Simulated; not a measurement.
# K2PbSnTe4, PBE: a self-consistent calculation at fixed positions

Program: an electronic-structure code (development build), plane waves with its own PAW datasets. The cell is a known structure type with other elements put in, then strained and with its atoms displaced. It was generated, and needn't be a real material.

## Input

Lengths are in Å, energies in eV and positions fractional. Keys for the starting density, mixing and convergence are left out.

```yaml
crystal:
  lattice:
    - [-4.190825, 4.28583, 3.606141]
    - [4.29588, -4.256726, 3.695252]
    - [4.183468, 4.249369, -3.571995]
  atoms:
    - { symbol: K, position: [0.50085, 0.997419, 0.502308] }
    - { symbol: K, position: [0.005113, 0.505743, 0.507666] }
    - { symbol: Pb, position: [0.497092, 0.496188, 0.994531] }
    - { symbol: Sn, position: [0.988135, 0.996014, 0.993136] }
    - { symbol: Te, position: [0.418546, 0.414694, 0.358455] }
    - { symbol: Te, position: [0.579679, 0.94781, 0.008592] }
    - { symbol: Te, position: [0.058657, 0.05811, 0.629504] }
    - { symbol: Te, position: [0.945611, 0.578371, 0.993347] }
kpoints:
  mp_grid: { grid: [3, 3, 3], shift: [0.0, 0.0, 0.0] }
magnetization:
  spin_polarized: false
scf:
  occupations: { method: gaussian, width: 0.0196 }
  lower_state_search: "off"
hamiltonian:
  pseudopotentials: { kind: paw }
  xc: pbe
basis:
  ecutwfc: 420
```

## Result

- Free energy: -48930.1526 eV per cell, -6116.2691 eV per atom (its zero depends on the PAW datasets)
- Energy extrapolated to zero smearing: -48930.1519 eV per cell
- Valence electrons: 110
- k-points at the start of the run: 14
- Spin: not polarised

Electrons near each atom are the smooth valence density's integral over a sphere (radii in Å: K 1.40, Pb 1.40, Sn 1.40, Te 1.40). The spheres may overlap, only waves up to 11 Å⁻¹ are summed, and the values aren't ionic charges.

| Atom | Electrons |
|---|---|
| K 1 | 7.84 |
| K 2 | 7.85 |
| Pb 3 | 12.07 |
| Sn 4 | 12.24 |
| Te 5 | 14.14 |
| Te 6 | 14.16 |
| Te 7 | 14.15 |
| Te 8 | 14.14 |

Long-wave Fourier components of the smooth valence density, as its integral over the cell times exp(-iG·r), in electrons:

| h k l | d, Å | Re | Im |
|---|---|---|---|
| 1 -1 0 | 6.020 | 17.5 | 0.21 |
| 0 0 1 | 6.009 | 17.9 | 0.52 |
| 0 1 0 | 5.612 | 2.13 | -0.58 |
| 1 0 0 | 5.569 | 1.91 | -0.01 |
| 0 1 -1 | 5.525 | 1.65 | 1.15 |
| 1 0 -1 | 5.454 | 1.32 | -0.47 |
| 1 -1 1 | 4.268 | 1.63 | 0.38 |
| 1 -1 -1 | 4.238 | 0.34 | 0.61 |
| 1 1 -1 | 3.650 | -13.4 | 1.41 |
| 0 1 1 | 3.407 | -1.32 | 27.0 |
| 1 0 1 | 3.405 | -0.89 | 30.3 |
| 1 -2 0 | 3.401 | -0.22 | 29.8 |
| 1 -2 1 | 3.389 | -0.58 | 28.2 |
| 2 -1 0 | 3.373 | -0.54 | -27.3 |

This state isn't known to be the ground state.
